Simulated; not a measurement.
# Pd2H2O4, PBE with spin-orbit coupling: a self-consistent calculation at fixed positions

Program: an electronic-structure code (development build), plane waves with its own PAW datasets. The cell is a known structure type with other elements put in, at an estimated volume. It was generated, and needn't be a real material.

## Input

Lengths are in Å, energies in eV and positions fractional. Keys for the starting density, mixing and convergence are left out.

```yaml
crystal:
  lattice:
    - [1.362327, 0.786539, 5.707889]
    - [-1.362327, 2.359618, 0.0]
    - [1.362327, 3.932697, -5.707889]
  atoms:
    - { symbol: Pd, position: [0.0, 0.0, 0.0], spin: 1, spin_axis: [0.19285, 0.55671, -0.80801] }
    - { symbol: Pd, position: [0.5, 0.0, 0.5], spin: 1, spin_axis: [0.19285, 0.55671, -0.80801] }
    - { symbol: H, position: [0.0, 0.5, 0.5] }
    - { symbol: H, position: [0.5, 0.5, 0.0] }
    - { symbol: O, position: [0.2243, 0.11215, 0.88785] }
    - { symbol: O, position: [0.7243, 0.11215, 0.38785] }
    - { symbol: O, position: [0.2757, 0.88785, 0.61215] }
    - { symbol: O, position: [0.7757, 0.88785, 0.11215] }
kpoints:
  mp_grid: { grid: [4, 8, 4], shift: [0.0, 0.0, 0.5] }
magnetization:
  noncollinear: true
  spin_orbit: true
scf:
  occupations: { method: fermi_dirac }
hamiltonian:
  pseudopotentials: { kind: paw_fr }
  xc: pbe
basis:
  ecutwfc: 420
```

## Result

- Free energy: -16237.4191 eV per cell, -2029.6774 eV per atom (its zero depends on the PAW datasets)
- Energy extrapolated to zero smearing: -16237.3375 eV per cell
- Valence electrons: 62
- k-points at the start of the run: 64
- Spin: spinor wavefunctions, with every site's spin moment under 0.01 μB

Electrons near each atom are the smooth valence density's integral over a sphere (radii in Å: Pd 1.40, H 0.66, O 0.95). The spheres may overlap, only waves up to 11 Å⁻¹ are summed, and the values aren't ionic charges.

| Atom | Electrons |
|---|---|
| Pd 1 | 17.62 |
| Pd 2 | 17.62 |
| H 3 | 0.35 |
| H 4 | 0.35 |
| O 5 | 5.43 |
| O 6 | 5.43 |
| O 7 | 5.43 |
| O 8 | 5.43 |

Long-wave Fourier components of the smooth valence density, as its integral over the cell times exp(-iG·r), in electrons:

| h k l | d, Å | Re | Im |
|---|---|---|---|
| 1 0 -1 | 5.708 | 18.3 | 0.00 |
| 2 0 -2 | 2.854 | 15.3 | 0.00 |
| 0 1 0 | 2.337 | 28.1 | 0.00 |
| 1 0 1 | 2.337 | 28.1 | 0.00 |
| 0 1 2 | 2.337 | 28.1 | 0.00 |
| 0 0 2 | 2.275 | 20.3 | 0.00 |
| 1 -1 -1 | 2.275 | 20.3 | 0.00 |
| 1 1 1 | 2.275 | 20.3 | 0.00 |
| 1 1 -1 | 2.067 | 4.36 | 0.00 |
| 2 0 0 | 2.067 | 4.36 | 0.00 |
| 1 -1 -3 | 2.067 | 4.36 | 0.00 |
| 1 0 -3 | 1.943 | 3.27 | 0.00 |
| 2 -1 -2 | 1.943 | 3.27 | 0.00 |
| 2 1 0 | 1.943 | 3.27 | 0.00 |

A later search on this cell and these settings reached a state 3.9 meV per atom lower, so the state above isn't the ground state.
